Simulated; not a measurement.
# Ru4Al2Nb2Bi4S3, a composed functional: a self-consistent calculation at fixed positions

Program: an electronic-structure code (development build), plane waves with its own PAW datasets. The cell is a stack of two films. It was generated, and needn't be a real material.

## Input

Lengths are in Å, energies in eV and positions fractional. Keys for the starting density, mixing and convergence are left out.

```yaml
crystal:
  lattice:
    - [4.378251, -0.045277, -0.082745]
    - [2.228334, -3.535428, 0.010696]
    - [-0.404636, -0.294011, 20.667604]
  atoms:
    - { symbol: Ru, position: [0.121962, 0.483025, 0.06997] }
    - { symbol: Ru, position: [0.483678, 0.786203, 0.24604] }
    - { symbol: Ru, position: [0.72153, 0.240263, 0.159352] }
    - { symbol: Ru, position: [0.094246, 0.524111, 0.34259] }
    - { symbol: Al, position: [0.790789, 0.138367, 0.02768] }
    - { symbol: Al, position: [0.114988, 0.493842, 0.207853] }
    - { symbol: Nb, position: [0.363601, 0.859381, 0.108244] }
    - { symbol: Nb, position: [0.771368, 0.158036, 0.289787] }
    - { symbol: Bi, position: [0.480228, 0.22567, 0.580315] }
    - { symbol: Bi, position: [0.114546, 0.929964, 0.687241] }
    - { symbol: Bi, position: [0.523445, 0.190863, 0.853282] }
    - { symbol: Bi, position: [0.13299, 0.90461, 0.426916] }
    - { symbol: S, position: [0.156681, 0.8825, 0.938598] }
    - { symbol: S, position: [0.715764, 0.629735, 0.502814] }
    - { symbol: S, position: [0.818393, 0.537246, 0.76866] }
kpoints:
  mp_grid: { grid: [5, 5, 1], shift: [0.5, 0.0, 0.0] }
magnetization:
  spin_polarized: false
scf:
  occupations: { method: fermi_dirac }
  lower_state_search: "off"
hamiltonian:
  pseudopotentials: { kind: paw }
  xc: { exchange: { slater: 0.74, rpw86: 0.26 }, correlation: vwn5 }
basis:
  ecutwfc: 420
```

## Result

- Free energy: -84813.1870 eV per cell, -5654.2125 eV per atom (its zero depends on the PAW datasets)
- Energy extrapolated to zero smearing: -84813.0317 eV per cell
- Valence electrons: 174
- k-points at the start of the run: 13
- Spin: not polarised

Electrons near each atom are the smooth valence density's integral over a sphere (radii in Å: Ru 1.40, Al 1.40, Nb 1.40, Bi 1.40, S 1.32). The spheres may overlap, only waves up to 11 Å⁻¹ are summed, and the values aren't ionic charges.

| Atom | Electrons |
|---|---|
| Ru 1 | 15.56 |
| Ru 2 | 15.55 |
| Ru 3 | 15.55 |
| Ru 4 | 15.38 |
| Al 5 | 2.41 |
| Al 6 | 2.61 |
| Nb 7 | 11.88 |
| Nb 8 | 11.72 |
| Bi 9 | 12.79 |
| Bi 10 | 12.77 |
| Bi 11 | 12.62 |
| Bi 12 | 12.97 |
| S 13 | 5.20 |
| S 14 | 5.26 |
| S 15 | 5.17 |

Long-wave Fourier components of the smooth valence density, as its integral over the cell times exp(-iG·r), in electrons:

| h k l | d, Å | Re | Im |
|---|---|---|---|
| 0 0 1 | 20.649 | 2.30 | -38.7 |
| 0 0 2 | 10.325 | -19.4 | -12.9 |
| 0 0 3 | 6.883 | -2.67 | -5.21 |
| 0 0 4 | 5.162 | -18.2 | -15.1 |
| 0 0 5 | 4.130 | -18.5 | -9.06 |
| 1 1 0 | 3.751 | 14.4 | 9.74 |
| 1 1 -1 | 3.702 | 4.15 | 3.04 |
| 1 1 1 | 3.679 | -11.5 | -5.18 |
| 1 0 0 | 3.677 | -1.57 | -11.5 |
| 1 0 -1 | 3.650 | -9.41 | 3.96 |
| 1 0 1 | 3.590 | -3.15 | -1.64 |
| 1 1 -2 | 3.546 | -0.51 | 13.8 |
| 1 0 -2 | 3.518 | 6.50 | -25.7 |
| 0 1 0 | 3.511 | 7.79 | -4.03 |

This state isn't known to be the ground state.
